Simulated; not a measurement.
# MnNi, LDA: a self-consistent calculation at fixed positions

Program: an electronic-structure code (development build), plane waves with its own PAW datasets. The cell is a known structure type with other elements put in, at an estimated volume, with no exact symmetry. It was generated, and needn't be a real material.

## Input

Lengths are in Å, energies in eV and positions fractional. Keys for the starting density, mixing and convergence are left out.

```yaml
crystal:
  lattice:
    - [2.61429105, 0.15186837, 0.06237241]
    - [-1.31364731, 2.14901175, -0.0662291]
    - [-0.1263755, -0.02100728, 4.36850373]
  atoms:
    - { symbol: Mn, position: [0.292045562, 0.680513231, 0.250285521], spin: 3.74, spin_axis: [0.0, 0.0, 1.0] }
    - { symbol: Ni, position: [0.699478603, 0.356174146, 0.743613073], spin: 1.66, spin_axis: [0.86603, 0.0, -0.5] }
kpoints:
  mp_grid: { grid: [8, 8, 4], shift: [0.5, 0.5, 0.5] }
magnetization:
  noncollinear: true
  spin_orbit: false
scf:
  occupations: { method: fermi_dirac }
hamiltonian:
  pseudopotentials: { kind: paw }
  xc: lda
basis:
  ecutwfc: 420
```

## Result

The moments were held by a constraint that the input above leaves out: spin_locking {"lock_directions": true}.

- Free energy: -9613.7781 eV per cell, -4806.8890 eV per atom (its zero depends on the PAW datasets)
- Energy extrapolated to zero smearing: -9613.7034 eV per cell
- Valence electrons: 33
- k-points at the start of the run: 128
- Spin: spinor wavefunctions
- Total spin moment of the cell: about (0.0, 0.0, 1.5) μB

Electrons near each atom are the smooth valence density's integral over a sphere (radii in Å: Mn 1.40, Ni 1.38). The spheres may overlap, only waves up to 11 Å⁻¹ are summed, and the values aren't ionic charges. The spin moments are the program's own, under a smooth weight round each atom that overlaps its neighbours', so an atom can show some of a neighbour's spin and they needn't add up to the total.

| Atom | Electrons | Spin moment (x, y, z), μB |
|---|---|---|
| Mn 1 | 14.60 | 0.00, 0.00, 1.40 |
| Ni 2 | 17.66 | 0.00, 0.00, 0.02 |

Long-wave Fourier components of the smooth valence density, as the integral over the cell of the density times exp(-iG·r), in electrons:

| h k l | d, Å | Re | Im |
|---|---|---|---|
| 0 0 1 | 4.369 | -0.65 | 3.17 |
| 1 0 0 | 2.310 | -5.85 | 2.85 |
| 0 1 0 | 2.221 | -10.5 | -1.46 |
| 1 -1 0 | 2.202 | -12.4 | -4.12 |
| 0 0 2 | 2.185 | -19.3 | -0.87 |
| 1 0 -1 | 2.054 | 17.6 | 0.94 |
| 1 0 1 | 2.030 | -17.2 | -1.71 |
| 0 1 -1 | 1.997 | -14.6 | 3.62 |
| 1 -1 1 | 1.972 | 13.5 | 0.23 |
| 0 1 1 | 1.964 | 14.9 | -2.96 |
| 1 -1 -1 | 1.961 | -13.0 | 0.45 |
| 1 0 -2 | 1.599 | 3.46 | -2.65 |
| 1 0 2 | 1.576 | 4.70 | -2.23 |
| 0 1 -2 | 1.574 | 7.99 | 1.01 |
